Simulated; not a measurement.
# AgBiS2, PBE: a self-consistent calculation at fixed positions

Program: an electronic-structure code (development build), plane waves with its own PAW datasets. The cell is a known structure type with other elements put in, then strained and with its atoms displaced. It was generated, and needn't be a real material.

## Input

Lengths are in Å, energies in eV and positions fractional. Keys for the starting density, mixing and convergence are left out.

```yaml
crystal:
  lattice:
    - [1.201117, -3.970152, 0.005343]
    - [0.043021, 2.194587, -3.415406]
    - [5.725721, 4.000408, -0.07189]
  atoms:
    - { symbol: Ag, position: [0.979829, 0.958988, 0.974699] }
    - { symbol: Bi, position: [0.553678, 0.488945, 0.516241] }
    - { symbol: S, position: [0.253279, 0.754536, 0.780861] }
    - { symbol: S, position: [0.733358, 0.256089, 0.227588] }
kpoints:
  mp_grid: { grid: [5, 5, 3], shift: [0.5, 0.0, 0.5] }
magnetization:
  spin_polarized: false
scf:
  occupations: { method: fermi_dirac }
  lower_state_search: "off"
hamiltonian:
  pseudopotentials: { kind: paw }
  xc: pbe
basis:
  ecutwfc: 420
```

## Result

- Free energy: -21791.8830 eV per cell, -5447.9707 eV per atom (its zero depends on the PAW datasets)
- Energy extrapolated to zero smearing: -21791.8823 eV per cell
- Valence electrons: 46
- k-points at the start of the run: 38
- Spin: not polarised

Electrons near each atom are the smooth valence density's integral over a sphere (radii in Å: Ag 1.40, Bi 1.40, S 1.32). The spheres may overlap, only waves up to 11 Å⁻¹ are summed, and the values aren't ionic charges.

| Atom | Electrons |
|---|---|
| Ag 1 | 17.95 |
| Bi 2 | 12.58 |
| S 3 | 5.27 |
| S 4 | 5.15 |

Long-wave Fourier components of the smooth valence density, as the integral over the cell of the density times exp(-iG·r), in electrons:

| h k l | d, Å | Re | Im |
|---|---|---|---|
| 0 0 1 | 6.499 | 6.12 | 3.93 |
| 1 -1 -1 | 3.529 | 4.08 | -1.38 |
| 1 0 0 | 3.499 | 4.89 | 4.69 |
| 0 1 0 | 3.405 | 4.44 | 2.90 |
| 1 0 -1 | 3.335 | 15.8 | -2.89 |
| 1 -1 0 | 3.323 | 15.2 | -5.65 |
| 0 1 1 | 3.308 | 14.9 | 5.55 |
| 0 0 2 | 3.249 | 15.3 | 2.76 |
| 1 -1 -2 | 2.919 | 23.4 | -6.29 |
| 1 0 1 | 2.877 | 23.2 | 0.36 |
| 0 1 -1 | 2.791 | 23.5 | 2.38 |
| 0 1 2 | 2.636 | 1.63 | 7.24 |
| 1 0 -2 | 2.622 | 3.50 | -1.37 |
| 1 -1 1 | 2.598 | 4.64 | 3.50 |

This state isn't known to be the ground state.
